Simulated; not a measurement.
# Ca3NP, PBE: a self-consistent calculation at fixed positions

Program: an electronic-structure code (development build), plane waves with its own PAW datasets. The cell is a slab in vacuum. It was generated, and needn't be a real material.

## Input

Lengths are in Å, energies in eV and positions fractional. Keys for the starting density, mixing and convergence are left out.

```yaml
crystal:
  lattice:
    - [4.767843, 0.0, 0.0]
    - [-0.08546, -4.773671, 0.0]
    - [0.0, 0.0, 19.72277178]
  atoms:
    - { symbol: Ca, position: [0.049753, 0.516023, 0.44992058] }
    - { symbol: Ca, position: [0.490143, 0.551933, 0.53950837] }
    - { symbol: Ca, position: [0.556496, 0.97796, 0.43097391] }
    - { symbol: "N", position: [0.500874, 0.542631, 0.44093769] }
    - { symbol: P, position: [0.958861, 0.894006, 0.56902609] }
kpoints:
  mp_grid: { grid: [4, 4, 1], shift: [0.0, 0.5, 0.0] }
magnetization:
  spin_polarized: false
scf:
  occupations: { method: cold, width: 0.0152 }
  lower_state_search: "off"
hamiltonian:
  pseudopotentials: { kind: paw }
  xc: pbe
efield:
  axis: 3
  dipole_correction: true
basis:
  ecutwfc: 420
```

## Result

- Free energy: -6590.7134 eV per cell, -1318.1427 eV per atom (its zero depends on the PAW datasets)
- Energy extrapolated to zero smearing: -6590.7134 eV per cell
- Valence electrons: 40
- k-points at the start of the run: 8
- Spin: not polarised

Electrons near each atom are the smooth valence density's integral over a sphere (radii in Å: Ca 1.40, N 1.02, P 1.39). The spheres may overlap, only waves up to 11 Å⁻¹ are summed, and the values aren't ionic charges.

| Atom | Electrons |
|---|---|
| Ca 1 | 8.68 |
| Ca 2 | 8.93 |
| Ca 3 | 8.66 |
| N 4 | 4.92 |
| P 5 | 4.16 |

Long-wave Fourier components of the smooth valence density, as its integral over the cell times exp(-iG·r), in electrons:

| h k l | d, Å | Re | Im |
|---|---|---|---|
| 0 0 1 | 19.723 | -36.9 | -4.40 |
| 0 0 2 | 9.861 | 28.4 | 7.83 |
| 0 0 3 | 6.574 | -17.0 | -9.64 |
| 0 0 4 | 4.931 | 5.39 | 9.59 |
| 0 1 0 | 4.774 | -8.95 | 7.70 |
| 1 0 0 | 4.767 | -8.64 | 0.73 |
| 0 1 1 | 4.640 | 8.56 | -6.74 |
| 0 1 -1 | 4.640 | 9.23 | -7.48 |
| 1 0 1 | 4.634 | 8.16 | 1.56 |
| 1 0 -1 | 4.634 | 7.93 | -2.62 |
| 0 1 2 | 4.297 | -8.07 | 4.93 |
| 0 1 -2 | 4.297 | -9.21 | 6.08 |
| 1 0 2 | 4.292 | -6.56 | -3.22 |
| 1 0 -2 | 4.292 | -6.18 | 3.24 |

This state isn't known to be the ground state.
